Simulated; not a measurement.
# Ca4Au4Bi4, a composed functional: a self-consistent calculation at fixed positions

Program: an electronic-structure code (development build), plane waves with its own PAW datasets. The cell is a slab in vacuum. It was generated, and needn't be a real material.

## Input

Lengths are in Å, energies in eV and positions fractional. Keys for the starting density, mixing and convergence are left out.

```yaml
crystal:
  lattice:
    - [4.886382, 0.0, 0.0]
    - [-0.037858, 4.867885, 0.0]
    - [0.0, 0.0, 29.71395732]
  atoms:
    - { symbol: Ca, position: [0.072621, 0.114706, 0.28606085] }
    - { symbol: Ca, position: [0.630917, 0.597192, 0.41212306] }
    - { symbol: Ca, position: [0.147562, 0.165136, 0.51919069] }
    - { symbol: Ca, position: [0.593834, 0.673047, 0.63574264] }
    - { symbol: Au, position: [0.106166, 0.618445, 0.34410102] }
    - { symbol: Au, position: [0.637554, 0.116811, 0.45444328] }
    - { symbol: Au, position: [0.087776, 0.590243, 0.57791471] }
    - { symbol: Au, position: [0.652864, 0.094147, 0.71393915] }
    - { symbol: Bi, position: [0.540638, 0.616436, 0.28817136] }
    - { symbol: Bi, position: [0.125403, 0.08301, 0.40475475] }
    - { symbol: Bi, position: [0.688313, 0.622692, 0.51814448] }
    - { symbol: Bi, position: [0.108841, 0.123932, 0.63896932] }
kpoints:
  mp_grid: { grid: [4, 4, 1], shift: [0.0, 0.5, 0.0] }
magnetization:
  spin_polarized: false
scf:
  occupations: { method: fermi_dirac }
  lower_state_search: "off"
hamiltonian:
  pseudopotentials: { kind: paw }
  xc: { exchange: r2scan, correlation: pbesol }
efield:
  axis: 3
  dipole_correction: true
basis:
  ecutwfc: 500
```

## Result

- Free energy: -109718.3498 eV per cell, -9143.1958 eV per atom (its zero depends on the PAW datasets)
- Energy extrapolated to zero smearing: -109718.2790 eV per cell
- Valence electrons: 176
- k-points at the start of the run: 8
- Spin: not polarised

Electrons near each atom are the smooth valence density's integral over a sphere (radii in Å: Ca 1.40, Au 1.40, Bi 1.40). The spheres may overlap, only waves up to 11 Å⁻¹ are summed, and the values aren't ionic charges.

| Atom | Electrons |
|---|---|
| Ca 1 | 8.33 |
| Ca 2 | 8.52 |
| Ca 3 | 8.45 |
| Ca 4 | 8.36 |
| Au 5 | 17.93 |
| Au 6 | 18.00 |
| Au 7 | 17.97 |
| Au 8 | 17.69 |
| Bi 9 | 12.91 |
| Bi 10 | 12.92 |
| Bi 11 | 12.98 |
| Bi 12 | 12.84 |

Long-wave Fourier components of the smooth valence density, as the integral over the cell of the density times exp(-iG·r), in electrons:

| h k l | d, Å | Re | Im |
|---|---|---|---|
| 0 0 1 | 29.714 | -117 | -9.67 |
| 0 0 2 | 14.857 | 9.99 | 7.41 |
| 0 0 3 | 9.905 | 32.5 | 1.46 |
| 0 0 4 | 7.428 | -4.23 | -3.61 |
| 0 0 5 | 5.943 | -16.4 | -2.97 |
| 0 0 6 | 4.952 | -4.08 | 8.12 |
| 1 0 0 | 4.886 | 7.68 | 5.49 |
| 0 1 0 | 4.868 | 0.96 | 1.28 |
| 1 0 1 | 4.822 | -23.1 | -7.33 |
| 1 0 -1 | 4.822 | 3.55 | 2.70 |
| 0 1 1 | 4.804 | 16.4 | 14.8 |
| 0 1 -1 | 4.804 | -9.94 | -18.1 |
| 1 0 2 | 4.642 | 8.24 | -0.45 |
| 1 0 -2 | 4.642 | 4.28 | 5.64 |

This state isn't known to be the ground state.
